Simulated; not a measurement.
# Pb2F2Cl2, a composed functional: a self-consistent calculation at fixed positions

Program: an electronic-structure code (development build), plane waves with its own PAW datasets. The cell is strained, with displaced atoms. It was generated, and needn't be a real material.

## Input

Lengths are in Å, energies in eV and positions fractional. Keys for the starting density, mixing and convergence are left out.

```yaml
crystal:
  lattice:
    - [4.158693, 0.031634, -0.065002]
    - [0.031634, 4.194466, -0.085292]
    - [-0.114396, -0.150104, 7.080283]
  atoms:
    - { symbol: Pb, position: [0.251954, 0.250868, 0.20757] }
    - { symbol: Pb, position: [0.753111, 0.747213, 0.795142] }
    - { symbol: F, position: [0.744618, 0.245618, 0.008881] }
    - { symbol: F, position: [0.251337, 0.747144, 0.003732] }
    - { symbol: Cl, position: [0.266366, 0.255055, 0.648386] }
    - { symbol: Cl, position: [0.740655, 0.739872, 0.350069] }
kpoints:
  mp_grid: { grid: [4, 4, 3], shift: [0.5, 0.5, 0.5] }
magnetization:
  spin_polarized: false
scf:
  occupations: { method: fermi_dirac, width: 0.0123 }
  lower_state_search: "off"
hamiltonian:
  pseudopotentials: { kind: paw }
  xc: { exchange: { rpw86: 0.85, pbe: 0.15 }, correlation: lda }
basis:
  ecutwfc: 420
```

## Result

- Free energy: -28024.5880 eV per cell, -4670.7647 eV per atom (its zero depends on the PAW datasets)
- Energy extrapolated to zero smearing: -28024.5880 eV per cell
- Valence electrons: 56
- k-points at the start of the run: 24
- Spin: not polarised

Electrons near each atom are the smooth valence density's integral over a sphere (radii in Å: Pb 1.40, F 0.96, Cl 1.28). The spheres may overlap, only waves up to 11 Å⁻¹ are summed, and the values aren't ionic charges.

| Atom | Electrons |
|---|---|
| Pb 1 | 11.74 |
| Pb 2 | 11.72 |
| F 3 | 6.71 |
| F 4 | 6.71 |
| Cl 5 | 6.25 |
| Cl 6 | 6.25 |

Long-wave Fourier components of the smooth valence density, as its integral over the cell times exp(-iG·r), in electrons:

| h k l | d, Å | Re | Im |
|---|---|---|---|
| 0 0 1 | 7.073 | 12.6 | -0.65 |
| 0 1 0 | 4.191 | -0.65 | -0.01 |
| 1 0 0 | 4.157 | -1.01 | 0.01 |
| 0 1 -1 | 3.673 | 10.2 | 0.18 |
| 1 0 -1 | 3.634 | 9.69 | 0.03 |
| 0 1 1 | 3.542 | -9.46 | 0.19 |
| 0 0 2 | 3.537 | -5.41 | -0.71 |
| 1 0 1 | 3.536 | -9.15 | 0.27 |
| 1 1 0 | 2.973 | -10.8 | 0.58 |
| 1 -1 0 | 2.931 | 10.5 | -0.47 |
| 1 1 -1 | 2.792 | 11.2 | 0.75 |
| 0 1 -2 | 2.760 | 13.7 | 0.26 |
| 1 0 -2 | 2.736 | 12.5 | -0.22 |
| 1 -1 1 | 2.714 | -10.1 | 0.51 |

This state isn't known to be the ground state.
